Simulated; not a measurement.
# Na2N4P2, r2SCAN: a self-consistent calculation at fixed positions

Program: an electronic-structure code (development build), plane waves with its own PAW datasets. The cell matches entry 1537232 of the Crystallography Open Database, at 0.963 times its volume per atom.

## Input

Lengths are in Å, energies in eV and positions fractional. Keys for the starting density, mixing and convergence are left out.

```yaml
crystal:
  lattice:
    - [-2.45463819, 2.45463819, 3.44392832]
    - [2.45463819, -2.45463819, 3.44392832]
    - [2.45463819, 2.45463819, -3.44392832]
  atoms:
    - { symbol: Na, position: [0.5, 0.5, 0.0] }
    - { symbol: Na, position: [0.25, 0.75, 0.5] }
    - { symbol: "N", position: [0.375, 0.2489, 0.3739] }
    - { symbol: "N", position: [0.7511, 0.125, 0.1261] }
    - { symbol: "N", position: [0.875, 0.0011, 0.6261] }
    - { symbol: "N", position: [0.9989, 0.625, 0.8739] }
    - { symbol: P, position: [0.0, 0.0, 0.0] }
    - { symbol: P, position: [0.75, 0.25, 0.5] }
kpoints:
  mp_grid: { grid: [5, 5, 5], shift: [0.5, 0.5, 0.5] }
magnetization:
  spin_polarized: false
scf:
  occupations: { method: fermi_dirac, width: 0.0227 }
  lower_state_search: "off"
hamiltonian:
  pseudopotentials: { kind: paw }
  xc: r2scan
total_charge: 2
basis:
  ecutwfc: 500
```

## Result

- Free energy: -6054.7201 eV per cell, -756.8400 eV per atom (its zero depends on the PAW datasets)
- Energy extrapolated to zero smearing: -6054.7111 eV per cell
- Valence electrons: 46
- k-points at the start of the run: 18
- Spin: not polarised

Electrons near each atom are the smooth valence density's integral over a sphere (radii in Å: Na 1.40, N 1.02, P 1.39). The spheres may overlap, only waves up to 11 Å⁻¹ are summed, and the values aren't ionic charges.

| Atom | Electrons |
|---|---|
| Na 1 | 8.38 |
| Na 2 | 8.38 |
| N 3 | 5.21 |
| N 4 | 5.21 |
| N 5 | 5.21 |
| N 6 | 5.21 |
| P 7 | 7.72 |
| P 8 | 7.72 |

Long-wave Fourier components of the smooth valence density, as its integral over the cell times exp(-iG·r), in electrons:

| h k l | d, Å | Re | Im |
|---|---|---|---|
| 0 1 0 | 3.998 | -0.82 | 0.82 |
| 0 1 -1 | 3.998 | -0.82 | -0.82 |
| 1 0 0 | 3.998 | -0.82 | -0.82 |
| 1 0 -1 | 3.998 | -0.82 | 0.82 |
| 1 -1 1 | 2.455 | 8.37 | 0.00 |
| 1 -1 -1 | 2.455 | 8.37 | 0.00 |
| 0 2 -1 | 2.445 | 13.9 | -7.99 |
| 1 1 0 | 2.445 | 13.9 | 7.99 |
| 1 1 -2 | 2.445 | 13.9 | 7.99 |
| 2 0 -1 | 2.445 | 13.9 | -7.99 |
| 0 1 1 | 2.092 | -10.6 | -4.18 |
| 0 1 -2 | 2.092 | -4.18 | 10.6 |
| 1 0 1 | 2.092 | -4.18 | 10.6 |
| 1 0 -2 | 2.092 | -10.6 | -4.18 |

This state isn't known to be the ground state.
